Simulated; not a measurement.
# Br4S4, PBE: a self-consistent calculation at fixed positions

Program: an electronic-structure code (development build), plane waves with its own PAW datasets. The cell is disordered. It was generated, and needn't be a real material.

## Input

Lengths are in Å, energies in eV and positions fractional. Keys for the starting density, mixing and convergence are left out.

```yaml
crystal:
  lattice:
    - [7.663138, 1.558049, 0.050927]
    - [-0.548349, 5.493368, 0.674416]
    - [0.84704, 0.324013, 6.267951]
  atoms:
    - { symbol: Br, position: [0.833518, 0.921478, 0.017907] }
    - { symbol: Br, position: [0.286222, 0.802159, 0.809194] }
    - { symbol: Br, position: [0.071087, 0.344708, 0.73157] }
    - { symbol: Br, position: [0.900249, 0.372185, 0.277336] }
    - { symbol: S, position: [0.524664, 0.266719, 0.63161] }
    - { symbol: S, position: [0.514036, 0.519071, 0.157925] }
    - { symbol: S, position: [0.698488, 0.741476, 0.623138] }
    - { symbol: S, position: [0.077208, 0.838973, 0.400334] }
kpoints:
  mp_grid: { grid: [3, 4, 3], shift: [0.0, 0.5, 0.5] }
magnetization:
  spin_polarized: false
scf:
  occupations: { method: cold, width: 0.05 }
  lower_state_search: "off"
hamiltonian:
  pseudopotentials: { kind: paw }
  xc: pbe
basis:
  ecutwfc: 420
```

## Result

- Free energy: -14730.8147 eV per cell, -1841.3518 eV per atom (its zero depends on the PAW datasets)
- Energy extrapolated to zero smearing: -14730.8166 eV per cell
- Valence electrons: 52
- k-points at the start of the run: 18
- Spin: not polarised

Electrons near each atom are the smooth valence density's integral over a sphere (radii in Å: Br 1.40, S 1.32). The spheres may overlap, only waves up to 11 Å⁻¹ are summed, and the values aren't ionic charges.

| Atom | Electrons |
|---|---|
| Br 1 | 5.74 |
| Br 2 | 5.74 |
| Br 3 | 5.75 |
| Br 4 | 5.73 |
| S 5 | 4.66 |
| S 6 | 4.67 |
| S 7 | 4.65 |
| S 8 | 4.67 |

Long-wave Fourier components of the smooth valence density, as its integral over the cell times exp(-iG·r), in electrons:

| h k l | d, Å | Re | Im |
|---|---|---|---|
| 1 0 0 | 7.710 | 4.66 | 4.05 |
| 0 0 1 | 6.198 | -1.94 | 4.68 |
| 0 1 0 | 5.475 | -3.12 | 3.71 |
| 1 0 1 | 5.182 | 5.27 | -2.78 |
| 1 1 0 | 4.642 | 4.18 | -1.14 |
| 1 0 -1 | 4.542 | -6.12 | 3.93 |
| 0 1 1 | 4.434 | 1.22 | 5.17 |
| 1 -1 0 | 4.305 | 1.93 | 0.53 |
| 1 1 1 | 4.142 | 2.52 | -5.28 |
| 2 0 0 | 3.855 | 4.12 | -0.71 |
| 0 1 -1 | 3.837 | 2.24 | -0.82 |
| 1 -1 -1 | 3.602 | 4.28 | 6.85 |
| 2 0 1 | 3.490 | 1.58 | 2.23 |
| 1 -1 1 | 3.473 | -0.49 | 3.71 |

This state isn't known to be the ground state.
